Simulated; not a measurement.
# C4O4, PBE: a self-consistent calculation at fixed positions

Program: an electronic-structure code (development build), plane waves with its own PAW datasets. The cell is strained, with displaced atoms. It was generated, and needn't be a real material.

## Input

Lengths are in Å, energies in eV and positions fractional. Keys for the starting density, mixing and convergence are left out.

```yaml
crystal:
  lattice:
    - [5.52551056, 0.00505345, -0.001684]
    - [0.00505345, 5.52296853, 0.01275005]
    - [-0.001684, 0.01275005, 5.51617768]
  atoms:
    - { symbol: C, position: [0.95431785, 0.94767025, 0.94051146] }
    - { symbol: C, position: [0.52864385, 0.03967935, 0.44447569] }
    - { symbol: C, position: [0.44655203, 0.54313167, 0.05145335] }
    - { symbol: C, position: [0.01943655, 0.46000027, 0.55761892] }
    - { symbol: O, position: [0.06773902, 0.07922739, 0.07769975] }
    - { symbol: O, position: [0.42947953, 0.91359429, 0.57163209] }
    - { symbol: O, position: [0.5639118, 0.42331163, 0.93879145] }
    - { symbol: O, position: [0.91831895, 0.56341759, 0.44139902] }
kpoints:
  mp_grid: { grid: [3, 3, 3], shift: [0.5, 0.0, 0.0] }
magnetization:
  spin_polarized: false
scf:
  occupations: { method: fermi_dirac, width: 0.0216 }
  lower_state_search: "off"
hamiltonian:
  pseudopotentials: { kind: paw }
  xc: pbe
basis:
  ecutwfc: 420
```

## Result

- Free energy: -3265.0856 eV per cell, -408.1357 eV per atom (its zero depends on the PAW datasets)
- Energy extrapolated to zero smearing: -3265.0856 eV per cell
- Valence electrons: 40
- k-points at the start of the run: 14
- Spin: not polarised

Electrons near each atom are the smooth valence density's integral over a sphere (radii in Å: C 1.06, O 0.95). The spheres may overlap, only waves up to 11 Å⁻¹ are summed, and the values aren't ionic charges.

| Atom | Electrons |
|---|---|
| C 1 | 4.23 |
| C 2 | 4.75 |
| C 3 | 4.82 |
| C 4 | 5.41 |
| O 5 | 5.81 |
| O 6 | 6.00 |
| O 7 | 6.02 |
| O 8 | 6.23 |

Long-wave Fourier components of the smooth valence density, as its integral over the cell times exp(-iG·r), in electrons:

| h k l | d, Å | Re | Im |
|---|---|---|---|
| 1 0 0 | 5.526 | -0.14 | 0.20 |
| 0 1 0 | 5.523 | -0.50 | 0.07 |
| 0 0 1 | 5.516 | -0.13 | 0.10 |
| 0 1 1 | 3.912 | -0.62 | -5.69 |
| 1 1 0 | 3.910 | -0.04 | -5.58 |
| 1 0 -1 | 3.905 | -0.15 | 2.81 |
| 1 -1 0 | 3.903 | -0.28 | -4.44 |
| 1 0 1 | 3.903 | -0.48 | -4.13 |
| 0 1 -1 | 3.894 | 0.85 | -5.06 |
| 1 1 1 | 3.194 | 20.6 | 2.34 |
| 1 -1 -1 | 3.192 | 21.1 | 2.07 |
| 1 1 -1 | 3.186 | 21.2 | 1.15 |
| 1 -1 1 | 3.180 | 21.1 | -1.12 |
| 2 0 0 | 2.763 | 17.1 | 1.74 |

This state isn't known to be the ground state.
